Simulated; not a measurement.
# K2Sn2As2, PBE: a self-consistent calculation at fixed positions

Program: an electronic-structure code (development build), plane waves with its own PAW datasets. The cell is strained, with displaced atoms. It was generated, and needn't be a real material.

## Input

Lengths are in Å, energies in eV and positions fractional. Keys for the starting density, mixing and convergence are left out.

```yaml
crystal:
  lattice:
    - [4.144696, 0.041796, -0.00815]
    - [-2.036152, 3.678634, -0.033943]
    - [-0.025462, -0.137157, 13.150519]
  atoms:
    - { symbol: K, position: [0.281142, 0.620118, 0.991755] }
    - { symbol: K, position: [0.673033, 0.378167, 0.510714] }
    - { symbol: Sn, position: [0.978175, 0.931646, 0.296995] }
    - { symbol: Sn, position: [0.961998, 0.018577, 0.772782] }
    - { symbol: As, position: [0.274504, 0.641545, 0.677046] }
    - { symbol: As, position: [0.667745, 0.318318, 0.185682] }
kpoints:
  mp_grid: { grid: [5, 5, 2], shift: [0.5, 0.5, 0.0] }
magnetization:
  spin_polarized: false
scf:
  occupations: { method: fermi_dirac }
  lower_state_search: "off"
hamiltonian:
  pseudopotentials: { kind: paw }
  xc: pbe
basis:
  ecutwfc: 420
```

## Result

- Free energy: -24838.3598 eV per cell, -4139.7266 eV per atom (its zero depends on the PAW datasets)
- Energy extrapolated to zero smearing: -24838.3552 eV per cell
- Valence electrons: 76
- k-points at the start of the run: 26
- Spin: not polarised

Electrons near each atom are the smooth valence density's integral over a sphere (radii in Å: K 1.40, Sn 1.40, As 1.40). The spheres may overlap, only waves up to 11 Å⁻¹ are summed, and the values aren't ionic charges.

| Atom | Electrons |
|---|---|
| K 1 | 7.82 |
| K 2 | 7.86 |
| Sn 3 | 12.14 |
| Sn 4 | 12.21 |
| As 5 | 14.05 |
| As 6 | 13.93 |

Long-wave Fourier components of the smooth valence density, as the integral over the cell of the density times exp(-iG·r), in electrons:

| h k l | d, Å | Re | Im |
|---|---|---|---|
| 0 0 1 | 13.148 | -2.73 | 1.10 |
| 0 0 2 | 6.574 | -24.5 | -10.7 |
| 0 0 3 | 4.383 | 4.25 | 1.34 |
| 0 1 0 | 3.698 | -2.30 | 1.31 |
| 1 0 0 | 3.646 | 7.43 | 1.59 |
| 1 -1 0 | 3.585 | -1.02 | -0.83 |
| 0 1 -1 | 3.579 | 12.5 | 0.27 |
| 0 1 1 | 3.541 | -12.2 | -2.71 |
| 1 0 -1 | 3.526 | -19.0 | -5.47 |
| 1 0 1 | 3.502 | 16.5 | 1.39 |
| 1 -1 1 | 3.465 | -23.1 | 3.50 |
| 1 -1 -1 | 3.453 | 19.1 | 5.21 |
| 0 0 4 | 3.287 | 17.6 | 7.66 |
| 0 1 -2 | 3.252 | -12.4 | -16.0 |

This state isn't known to be the ground state.
